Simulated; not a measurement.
# S4Na2Cr2, r2SCAN +U: a self-consistent calculation at fixed positions

Program: an electronic-structure code (development build), plane waves with its own PAW datasets. The cell matches entry 1539842 of the Crystallography Open Database, at 1.034 times its volume per atom.

## Input

Lengths are in Å, energies in eV and positions fractional. Keys for the starting density, mixing and convergence are left out.

```yaml
crystal:
  lattice:
    - [0.0, 2.04943885, 13.19434094]
    - [-1.77486562, -1.02471943, 13.19434094]
    - [1.77486562, -1.02471943, 13.19434094]
  atoms:
    - { symbol: S, position: [0.132, 0.132, 0.132] }
    - { symbol: S, position: [0.632, 0.632, 0.632] }
    - { symbol: S, position: [0.368, 0.368, 0.368] }
    - { symbol: S, position: [0.868, 0.868, 0.868] }
    - { symbol: Na, position: [0.25, 0.25, 0.25] }
    - { symbol: Na, position: [0.75, 0.75, 0.75] }
    - { symbol: Cr, position: [0.0, 0.0, 0.0], spin: 3.0 }
    - { symbol: Cr, position: [0.5, 0.5, 0.5], spin: -3.0 }
kpoints:
  mp_grid: { grid: [6, 6, 6], shift: [0.0, 0.0, 0.0] }
magnetization:
  spin_polarized: true
scf:
  occupations: { method: fermi_dirac }
hamiltonian:
  pseudopotentials: { kind: paw }
  xc: r2scan
  hubbard:
    projectors: all-electron-ortho-atomic
    sites: [{ species: Cr, l: d, u: 3.16, j: 0.65 }]
basis:
  ecutwfc: 500
```

## Result

- Free energy: -13373.5873 eV per cell, -1671.6984 eV per atom (its zero depends on the PAW datasets)
- Energy extrapolated to zero smearing: -13373.5873 eV per cell
- Valence electrons: 70
- k-points at the start of the run: 32
- Spin: collinear
- Total spin moment of the cell: about 0.0 μB

Electrons near each atom are the smooth valence density's integral over a sphere (radii in Å: S 1.32, Na 1.40, Cr 1.40). The spheres may overlap, only waves up to 11 Å⁻¹ are summed, and the values aren't ionic charges. The spin moments are the program's own, from other spheres that don't overlap.

| Atom | Electrons | Spin moment, μB |
|---|---|---|
| S 1 | 5.45 | 0.08 |
| S 2 | 5.45 | -0.08 |
| S 3 | 5.45 | -0.08 |
| S 4 | 5.45 | 0.08 |
| Na 5 | 8.32 | 0.00 |
| Na 6 | 8.32 | 0.00 |
| Cr 7 | 13.16 | 2.86 |
| Cr 8 | 13.16 | -2.86 |

Long-wave Fourier components of the smooth valence density, as its integral over the cell times exp(-iG·r), in electrons:

| h k l | d, Å | Re | Im |
|---|---|---|---|
| 2 2 2 | 6.597 | 14.1 | 0.00 |
| 4 4 4 | 3.299 | 22.7 | 0.00 |
| 1 0 1 | 3.038 | 4.40 | 0.00 |
| 1 1 0 | 3.038 | 4.40 | 0.00 |
| 0 1 1 | 3.038 | 4.40 | 0.00 |
| 1 1 2 | 2.936 | 21.4 | 0.00 |
| 1 2 1 | 2.936 | 21.4 | 0.00 |
| 2 1 1 | 2.936 | 21.4 | 0.00 |
| 3 2 3 | 2.611 | 36.9 | 0.00 |
| 3 3 2 | 2.611 | 36.9 | 0.00 |
| 2 3 3 | 2.611 | 36.9 | 0.00 |
| 3 3 4 | 2.428 | 1.00 | 0.00 |
| 3 4 3 | 2.428 | 1.00 | 0.00 |
| 4 3 3 | 2.428 | 1.00 | 0.00 |

This state isn't known to be the ground state.
